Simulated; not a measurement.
# H4PtNa2, PBEsol with spin-orbit coupling: a self-consistent calculation at fixed positions

Program: an electronic-structure code (development build), plane waves with its own PAW datasets. The cell matches entry 8104240 of the Crystallography Open Database, at 1.042 times its volume per atom.

## Input

Lengths are in Å, energies in eV and positions fractional. Keys for the starting density, mixing and convergence are left out.

```yaml
crystal:
  lattice:
    - [-2.671491, 2.671491, 3.447085]
    - [2.671491, -2.671491, 3.447085]
    - [2.671491, 2.671491, -3.447085]
  atoms:
    - { symbol: H, position: [0.214, 0.214, 0.428] }
    - { symbol: H, position: [0.214, 0.786, 0.0] }
    - { symbol: H, position: [0.786, 0.786, 0.572] }
    - { symbol: H, position: [0.786, 0.214, 0.0] }
    - { symbol: Pt, position: [0.0, 0.0, 0.0] }
    - { symbol: Na, position: [0.75, 0.25, 0.5] }
    - { symbol: Na, position: [0.25, 0.75, 0.5] }
kpoints:
  mp_grid: { grid: [4, 4, 5], shift: [0.5, 0.5, 0.5] }
magnetization:
  noncollinear: true
  spin_orbit: true
scf:
  occupations: { method: fermi_dirac }
hamiltonian:
  pseudopotentials: { kind: paw_fr }
  xc: pbesol
basis:
  ecutwfc: 420
```

## Result

- Free energy: -15434.5062 eV per cell, -2204.9295 eV per atom (its zero depends on the PAW datasets)
- Energy extrapolated to zero smearing: -15434.5062 eV per cell
- Valence electrons: 40
- k-points at the start of the run: 26
- Spin: spinor wavefunctions, with every site's spin moment under 0.01 μB

Electrons near each atom are the smooth valence density's integral over a sphere (radii in Å: H 0.66, Pt 1.40, Na 1.40). The spheres may overlap, only waves up to 11 Å⁻¹ are summed, and the values aren't ionic charges.

| Atom | Electrons |
|---|---|
| H 1 | 0.71 |
| H 2 | 0.71 |
| H 3 | 0.71 |
| H 4 | 0.71 |
| Pt 5 | 17.47 |
| Na 6 | 8.24 |
| Na 7 | 8.24 |

Long-wave Fourier components of the smooth valence density, as its integral over the cell times exp(-iG·r), in electrons:

| h k l | d, Å | Re | Im |
|---|---|---|---|
| 1 0 -1 | 4.223 | 14.6 | 0.00 |
| 0 1 0 | 4.223 | 14.6 | 0.00 |
| 0 1 -1 | 4.223 | 14.6 | 0.00 |
| 1 0 0 | 4.223 | 14.6 | 0.00 |
| 1 -1 0 | 3.778 | -1.33 | 0.00 |
| 0 0 1 | 3.778 | -1.33 | 0.00 |
| 1 1 -1 | 3.447 | 1.24 | 0.00 |
| 1 -1 -1 | 2.671 | 20.0 | 0.00 |
| 1 -1 1 | 2.671 | 20.0 | 0.00 |
| 1 1 -2 | 2.546 | 21.5 | 0.00 |
| 2 0 -1 | 2.546 | 21.5 | 0.00 |
| 0 2 -1 | 2.546 | 21.5 | 0.00 |
| 1 1 0 | 2.546 | 21.5 | 0.00 |
| 0 1 1 | 2.258 | 7.19 | 0.00 |

This state isn't known to be the ground state.
